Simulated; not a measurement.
# Ge2TmMn2, PBE: a self-consistent calculation at fixed positions

Program: an electronic-structure code (development build), plane waves with its own PAW datasets. The cell is a known structure type with other elements put in, at an estimated volume. It was generated, and needn't be a real material.

## Input

Lengths are in Å, energies in eV and positions fractional. Keys for the starting density, mixing and convergence are left out.

```yaml
crystal:
  lattice:
    - [0.0, 4.0471594, 0.0]
    - [4.0471594, 0.0, 0.0]
    - [2.02358021, 2.02358021, -5.36435793]
  atoms:
    - { symbol: Ge, position: [0.375, 0.375, 0.25] }
    - { symbol: Ge, position: [0.625, 0.625, 0.75] }
    - { symbol: Tm, position: [0.0, 0.0, 0.0], spin: 2.0 }
    - { symbol: Mn, position: [0.75, 0.25, 0.5], spin: -4.5 }
    - { symbol: Mn, position: [0.25, 0.75, 0.5], spin: 4.5 }
kpoints:
  mp_grid: { grid: [5, 5, 4], shift: [0.5, 0.5, 0.0] }
magnetization:
  spin_polarized: true
scf:
  occupations: { method: fermi_dirac }
hamiltonian:
  pseudopotentials: { kind: paw }
  xc: pbe
basis:
  ecutwfc: 420
```

## Result

- Free energy: -29301.3203 eV per cell, -5860.2641 eV per atom (its zero depends on the PAW datasets)
- Energy extrapolated to zero smearing: -29301.1642 eV per cell
- Valence electrons: 81
- k-points at the start of the run: 33
- Spin: collinear
- Total spin moment of the cell: about 1.3 μB

Electrons near each atom are the smooth valence density's integral over a sphere (radii in Å: Ge 1.40, Tm 1.40, Mn 1.40). The spheres may overlap, only waves up to 11 Å⁻¹ are summed, and the values aren't ionic charges. The spin moments are the program's own, from other spheres that don't overlap.

| Atom | Electrons | Spin moment, μB |
|---|---|---|
| Ge 1 | 13.35 | 0.00 |
| Ge 2 | 13.35 | 0.00 |
| Tm 3 | 20.85 | 1.35 |
| Mn 4 | 14.57 | -2.67 |
| Mn 5 | 14.57 | 2.64 |

Long-wave Fourier components of the smooth valence density, as its integral over the cell times exp(-iG·r), in electrons:

| h k l | d, Å | Re | Im |
|---|---|---|---|
| 0 0 1 | 5.364 | -6.54 | 0.00 |
| 0 1 0 | 3.787 | 2.27 | 0.00 |
| 0 1 1 | 3.787 | 2.27 | 0.00 |
| 1 0 0 | 3.787 | 2.27 | 0.00 |
| 1 0 1 | 3.787 | 2.27 | 0.00 |
| 1 -1 0 | 2.862 | 14.0 | 0.00 |
| 1 1 1 | 2.862 | 14.0 | 0.00 |
| 0 0 2 | 2.682 | 15.7 | 0.00 |
| 0 1 2 | 2.680 | 27.5 | 0.00 |
| 0 1 -1 | 2.680 | 27.5 | 0.00 |
| 1 0 2 | 2.680 | 27.5 | 0.00 |
| 1 0 -1 | 2.680 | 27.5 | 0.00 |
| 1 -1 1 | 2.525 | 32.5 | 0.00 |
| 1 -1 -1 | 2.525 | 32.5 | 0.00 |

This state isn't known to be the ground state. An open f shell has many self-consistent states, and a run often ends in a higher one.
